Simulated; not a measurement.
# Pd2Eu2Tl4, PBE: a self-consistent calculation at fixed positions

Program: an electronic-structure code (development build), plane waves with its own PAW datasets. The cell is disordered. It was generated, and needn't be a real material.

## Input

Lengths are in Å, energies in eV and positions fractional. Keys for the starting density, mixing and convergence are left out.

```yaml
crystal:
  lattice:
    - [6.971305, 0.665556, -0.15685]
    - [-0.567878, 6.315356, 1.014671]
    - [-1.043627, -0.222939, 4.931871]
  atoms:
    - { symbol: Pd, position: [0.734845, 0.948627, 0.455097] }
    - { symbol: Pd, position: [0.003602, 0.647151, 0.788994] }
    - { symbol: Eu, position: [0.454498, 0.721187, 0.012764] }
    - { symbol: Eu, position: [0.611061, 0.259323, 0.812664] }
    - { symbol: Tl, position: [0.322473, 0.262132, 0.215501] }
    - { symbol: Tl, position: [0.864517, 0.397777, 0.368192] }
    - { symbol: Tl, position: [0.010799, 0.964434, 0.131048] }
    - { symbol: Tl, position: [0.162388, 0.090748, 0.662431] }
kpoints:
  mp_grid: { grid: [3, 3, 4], shift: [0.5, 0.0, 0.5] }
magnetization:
  spin_polarized: false
scf:
  occupations: { method: fermi_dirac }
  lower_state_search: "off"
hamiltonian:
  pseudopotentials: { kind: paw }
  xc: pbe
basis:
  ecutwfc: 420
```

## Result

- Free energy: -77241.6371 eV per cell, -9655.2046 eV per atom (its zero depends on the PAW datasets)
- Energy extrapolated to zero smearing: -77240.7245 eV per cell
- Valence electrons: 122
- k-points at the start of the run: 18
- Spin: not polarised

Electrons near each atom are the smooth valence density's integral over a sphere (radii in Å: Pd 1.40, Eu 1.40, Tl 1.40). The spheres may overlap, only waves up to 11 Å⁻¹ are summed, and the values aren't ionic charges.

| Atom | Electrons |
|---|---|
| Pd 1 | 17.15 |
| Pd 2 | 17.11 |
| Eu 3 | 14.70 |
| Eu 4 | 14.77 |
| Tl 5 | 11.41 |
| Tl 6 | 11.35 |
| Tl 7 | 11.41 |
| Tl 8 | 11.48 |

Long-wave Fourier components of the smooth valence density, as its integral over the cell times exp(-iG·r), in electrons:

| h k l | d, Å | Re | Im |
|---|---|---|---|
| 1 0 0 | 6.810 | 9.03 | 9.34 |
| 0 1 0 | 6.364 | 12.6 | -3.31 |
| 0 0 1 | 4.865 | 4.25 | 5.65 |
| 1 1 0 | 4.728 | 0.05 | 10.8 |
| 1 -1 0 | 4.575 | 2.56 | -7.37 |
| 1 0 -1 | 4.486 | -12.2 | -21.0 |
| 0 1 1 | 4.140 | -15.6 | 4.85 |
| 1 -1 -1 | 3.855 | -20.5 | 9.71 |
| 0 1 -1 | 3.638 | -5.65 | 16.5 |
| 1 0 1 | 3.582 | -10.4 | -12.1 |
| 1 1 -1 | 3.504 | 24.6 | -5.97 |
| 2 0 0 | 3.405 | 9.30 | -1.87 |
| 1 1 1 | 3.288 | 5.87 | -2.48 |
| 0 2 0 | 3.182 | -8.56 | -2.11 |

This state isn't known to be the ground state.
